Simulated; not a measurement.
# F6IGe, r2SCAN: a self-consistent calculation at fixed positions

Program: an electronic-structure code (development build), plane waves with its own PAW datasets. The cell is a known structure type with other elements put in, at an estimated volume. It was generated, and needn't be a real material.

## Input

Lengths are in Å, energies in eV and positions fractional. Keys for the starting density, mixing and convergence are left out.

```yaml
crystal:
  lattice:
    - [2.739195, 4.744424, 0.0]
    - [-2.739195, 4.744424, 0.0]
    - [-2.739195, 1.581471, 4.919519]
  atoms:
    - { symbol: F, position: [0.421, 0.56, 0.249] }
    - { symbol: F, position: [0.019, 0.172, 0.249] }
    - { symbol: F, position: [0.809, 0.77, 0.249] }
    - { symbol: F, position: [0.579, 0.44, 0.751] }
    - { symbol: F, position: [0.981, 0.828, 0.751] }
    - { symbol: F, position: [0.191, 0.23, 0.751] }
    - { symbol: I, position: [0.5, 0.0, 0.5] }
    - { symbol: Ge, position: [0.0, 0.0, 0.0] }
kpoints:
  mp_grid: { grid: [4, 5, 4], shift: [0.0, 0.5, 0.5] }
magnetization:
  spin_polarized: false
scf:
  occupations: { method: fermi_dirac }
  lower_state_search: "off"
hamiltonian:
  pseudopotentials: { kind: paw }
  xc: r2scan
total_charge: 1
basis:
  ecutwfc: 500
```

## Result

- Free energy: -16685.4141 eV per cell, -2085.6768 eV per atom (its zero depends on the PAW datasets)
- Energy extrapolated to zero smearing: -16685.3016 eV per cell
- Valence electrons: 72
- k-points at the start of the run: 40
- Spin: not polarised

Electrons near each atom are the smooth valence density's integral over a sphere (radii in Å: F 0.96, I 1.40, Ge 1.40). The spheres may overlap, only waves up to 11 Å⁻¹ are summed, and the values aren't ionic charges.

| Atom | Electrons |
|---|---|
| F 1 | 6.56 |
| F 2 | 6.56 |
| F 3 | 6.56 |
| F 4 | 6.56 |
| F 5 | 6.56 |
| F 6 | 6.56 |
| I 7 | 14.23 |
| Ge 8 | 12.44 |

Long-wave Fourier components of the smooth valence density, as its integral over the cell times exp(-iG·r), in electrons:

| h k l | d, Å | Re | Im |
|---|---|---|---|
| 0 0 1 | 4.920 | -1.40 | 0.00 |
| 1 1 0 | 4.517 | 4.43 | 0.00 |
| 1 0 0 | 4.517 | 4.43 | 0.00 |
| 0 1 1 | 4.517 | 4.43 | 0.00 |
| 0 1 0 | 3.991 | 18.3 | 0.00 |
| 1 0 -1 | 3.991 | 18.3 | 0.00 |
| 1 1 1 | 3.991 | 18.3 | 0.00 |
| 0 1 2 | 2.913 | 22.3 | 0.00 |
| 1 0 1 | 2.913 | 22.3 | 0.00 |
| 1 1 -1 | 2.913 | 22.3 | 0.00 |
| 1 2 1 | 2.739 | 4.50 | 0.00 |
| 1 -1 -1 | 2.739 | 4.50 | 0.00 |
| 2 1 0 | 2.739 | 4.50 | 0.00 |
| 0 1 -1 | 2.506 | -4.51 | 0.00 |

This state isn't known to be the ground state.
